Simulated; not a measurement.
# BClO4, PBE: a self-consistent calculation at fixed positions

Program: an electronic-structure code (development build), plane waves with its own PAW datasets. The cell is a known structure type with other elements put in, at an estimated volume. It was generated, and needn't be a real material.

## Input

Lengths are in Å, energies in eV and positions fractional. Keys for the starting density, mixing and convergence are left out.

```yaml
crystal:
  lattice:
    - [0.0, 3.404314, 3.404314]
    - [3.404314, 0.0, 3.404314]
    - [3.404314, 3.404314, 0.0]
  atoms:
    - { symbol: B, position: [0.5, 0.5, 0.5] }
    - { symbol: Cl, position: [0.0, 0.0, 0.0] }
    - { symbol: O, position: [0.127, 0.127, 0.127] }
    - { symbol: O, position: [0.619, 0.127, 0.127] }
    - { symbol: O, position: [0.127, 0.127, 0.619] }
    - { symbol: O, position: [0.127, 0.619, 0.127] }
kpoints:
  mp_grid: { grid: [5, 5, 5], shift: [0.0, 0.0, 0.0] }
magnetization:
  spin_polarized: false
scf:
  occupations: { method: fermi_dirac, width: 0.015 }
  lower_state_search: "off"
hamiltonian:
  pseudopotentials: { kind: paw }
  xc: pbe
basis:
  ecutwfc: 420
```

## Result

- Free energy: -3489.2592 eV per cell, -581.5432 eV per atom (its zero depends on the PAW datasets)
- Energy extrapolated to zero smearing: -3489.2592 eV per cell
- Valence electrons: 34
- k-points at the start of the run: 10
- Spin: not polarised

Electrons near each atom are the smooth valence density's integral over a sphere (radii in Å: B 1.15, Cl 1.28, O 0.95). The spheres may overlap, only waves up to 11 Å⁻¹ are summed, and the values aren't ionic charges.

| Atom | Electrons |
|---|---|
| B 1 | 1.67 |
| Cl 2 | 9.94 |
| O 3 | 5.83 |
| O 4 | 5.83 |
| O 5 | 5.83 |
| O 6 | 5.83 |

Long-wave Fourier components of the smooth valence density, as its integral over the cell times exp(-iG·r), in electrons:

| h k l | d, Å | Re | Im |
|---|---|---|---|
| 0 0 1 | 3.931 | 9.52 | -7.40 |
| 0 1 0 | 3.931 | 9.52 | -7.40 |
| 1 0 0 | 3.931 | 9.52 | -7.40 |
| 1 1 1 | 3.931 | 9.52 | 7.40 |
| 0 1 1 | 3.404 | 4.42 | 0.00 |
| 1 0 1 | 3.404 | 4.42 | 0.00 |
| 1 1 0 | 3.404 | 4.42 | 0.00 |
| 0 1 -1 | 2.407 | 2.54 | 0.00 |
| 1 0 -1 | 2.407 | 2.54 | 0.00 |
| 1 1 2 | 2.407 | 2.54 | 0.00 |
| 1 2 1 | 2.407 | 2.54 | 0.00 |
| 1 -1 0 | 2.407 | 2.54 | 0.00 |
| 2 1 1 | 2.407 | 2.54 | 0.00 |
| 0 1 2 | 2.053 | -3.43 | -4.45 |

This state isn't known to be the ground state.
